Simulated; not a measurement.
# F6CdTi, r2SCAN +U: a self-consistent calculation at fixed positions

Program: an electronic-structure code (development build), plane waves with its own PAW datasets. The cell is strained, with displaced atoms. It was generated, and needn't be a real material.

## Input

Lengths are in Å, energies in eV and positions fractional. Keys for the starting density, mixing and convergence are left out.

```yaml
crystal:
  lattice:
    - [5.47274, -0.01754, 0.06687]
    - [-2.75156, 4.757406, -0.031309]
    - [-2.682423, 1.593815, 4.56125]
  atoms:
    - { symbol: F, position: [0.451815, 0.987219, 0.208711] }
    - { symbol: F, position: [0.00187, 0.218653, 0.180167] }
    - { symbol: F, position: [0.746457, 0.626884, 0.190721] }
    - { symbol: F, position: [0.613918, 0.049873, 0.786866] }
    - { symbol: F, position: [0.961811, 0.809003, 0.826242] }
    - { symbol: F, position: [0.217738, 0.36794, 0.8129] }
    - { symbol: Cd, position: [0.022405, 0.024111, 0.018646] }
    - { symbol: Ti, position: [0.514442, 0.501521, 0.487449] }
kpoints:
  mp_grid: { grid: [4, 4, 4], shift: [0.0, 0.0, 0.5] }
magnetization:
  spin_polarized: true
scf:
  occupations: { method: fermi_dirac }
hamiltonian:
  pseudopotentials: { kind: paw }
  xc: r2scan
  hubbard:
    projectors: all-electron-ortho-atomic
    sites: [{ species: Ti, l: d, u_eff: 3.24 }]
basis:
  ecutwfc: 500
```

## Result

- Free energy: -15624.6780 eV per cell, -1953.0848 eV per atom (its zero depends on the PAW datasets)
- Energy extrapolated to zero smearing: -15624.6701 eV per cell
- Valence electrons: 74
- k-points at the start of the run: 32
- Spin: collinear
- Total spin moment of the cell: about 2.0 μB

Electrons near each atom are the smooth valence density's integral over a sphere (radii in Å: F 0.96, Cd 1.40, Ti 1.40). The spheres may overlap, only waves up to 11 Å⁻¹ are summed, and the values aren't ionic charges. The spin moments are the program's own, from other spheres that don't overlap.

| Atom | Electrons | Spin moment, μB |
|---|---|---|
| F 1 | 6.68 | -0.05 |
| F 2 | 6.80 | 0.15 |
| F 3 | 6.72 | 0.06 |
| F 4 | 6.71 | -0.05 |
| F 5 | 6.81 | 0.12 |
| F 6 | 6.84 | 0.13 |
| Cd 7 | 20.70 | 0.31 |
| Ti 8 | 9.89 | 0.96 |

Eigenvalues of the Hubbard occupation matrices (spin up; spin down):

- Ti 8 3d: 0.05 0.07 0.12 0.29 0.99; 0.02 0.03 0.04 0.08 0.13

Long-wave Fourier components of the smooth valence density, as the integral over the cell of the density times exp(-iG·r), in electrons:

| h k l | d, Å | Re | Im |
|---|---|---|---|
| 0 0 1 | 4.593 | 20.9 | -2.74 |
| 1 0 0 | 4.503 | 9.97 | 2.41 |
| 0 1 0 | 4.488 | 14.5 | -4.24 |
| 1 -1 -1 | 4.465 | 12.2 | 2.84 |
| 1 -1 0 | 3.952 | 24.6 | 2.30 |
| 0 1 1 | 3.912 | 24.3 | -3.01 |
| 1 0 -1 | 3.858 | 22.2 | -2.96 |
| 1 0 1 | 2.814 | 25.5 | -0.65 |
| 0 1 -1 | 2.787 | 20.4 | -2.05 |
| 1 -1 -2 | 2.762 | 19.5 | -2.10 |
| 1 -2 -1 | 2.748 | 3.90 | -0.84 |
| 2 -1 -1 | 2.736 | 5.54 | -2.49 |
| 1 1 0 | 2.732 | 4.55 | -2.80 |
| 1 -1 1 | 2.406 | 5.27 | 0.47 |

This state isn't known to be the ground state.
